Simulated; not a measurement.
# Yb2H4, PBE: a self-consistent calculation at fixed positions

Program: an electronic-structure code (development build), plane waves with its own PAW datasets. The cell is strained, with displaced atoms. It was generated, and needn't be a real material.

## Input

Lengths are in Å, energies in eV and positions fractional. Keys for the starting density, mixing and convergence are left out.

```yaml
crystal:
  lattice:
    - [-2.603524, 5.211873, 2.605889]
    - [2.604411, 0.000949, 2.604878]
    - [2.605934, 2.607429, -0.000574]
  atoms:
    - { symbol: Yb, position: [0.997348, 0.041222, 0.928713] }
    - { symbol: Yb, position: [0.511279, 0.512299, 0.924954] }
    - { symbol: H, position: [0.08345, 0.386979, 0.242971] }
    - { symbol: H, position: [0.587508, 0.892425, 0.297705] }
    - { symbol: H, position: [0.390471, 0.161522, 0.743342] }
    - { symbol: H, position: [0.841682, 0.607093, 0.737461] }
kpoints:
  mp_grid: { grid: [3, 6, 6], shift: [0.5, 0.0, 0.0] }
magnetization:
  spin_polarized: false
scf:
  occupations: { method: fermi_dirac, width: 0.0608 }
  lower_state_search: "off"
hamiltonian:
  pseudopotentials: { kind: paw }
  xc: pbe
basis:
  ecutwfc: 420
```

## Result

- Free energy: -27656.2149 eV per cell, -4609.3691 eV per atom (its zero depends on the PAW datasets)
- Energy extrapolated to zero smearing: -27656.1750 eV per cell
- Valence electrons: 52
- k-points at the start of the run: 56
- Spin: not polarised

Electrons near each atom are the smooth valence density's integral over a sphere (radii in Å: Yb 1.40, H 0.66). The spheres may overlap, only waves up to 11 Å⁻¹ are summed, and the values aren't ionic charges.

| Atom | Electrons |
|---|---|
| Yb 1 | 22.07 |
| Yb 2 | 22.20 |
| H 3 | 0.69 |
| H 4 | 0.71 |
| H 5 | 0.70 |
| H 6 | 0.71 |

Long-wave Fourier components of the smooth valence density, as its integral over the cell times exp(-iG·r), in electrons:

| h k l | d, Å | Re | Im |
|---|---|---|---|
| 1 0 0 | 6.017 | -0.18 | 2.10 |
| 1 0 1 | 3.144 | -0.38 | 0.58 |
| 0 1 1 | 3.142 | 0.96 | -3.71 |
| 0 1 0 | 3.142 | -0.69 | -3.23 |
| 0 0 1 | 3.010 | 29.3 | 14.6 |
| 1 1 1 | 3.009 | 31.8 | 8.65 |
| 2 0 0 | 3.008 | 33.4 | -1.65 |
| 1 -1 0 | 3.007 | 32.0 | 4.52 |
| 2 0 1 | 2.606 | 24.9 | 11.1 |
| 1 1 0 | 2.605 | 26.7 | -6.06 |
| 1 -1 -1 | 2.605 | 25.6 | -10.1 |
| 1 0 -1 | 2.392 | 1.04 | 1.39 |
| 2 1 1 | 2.391 | 0.25 | 0.22 |
| 2 -1 0 | 2.390 | -0.47 | 5.08 |

This state isn't known to be the ground state.
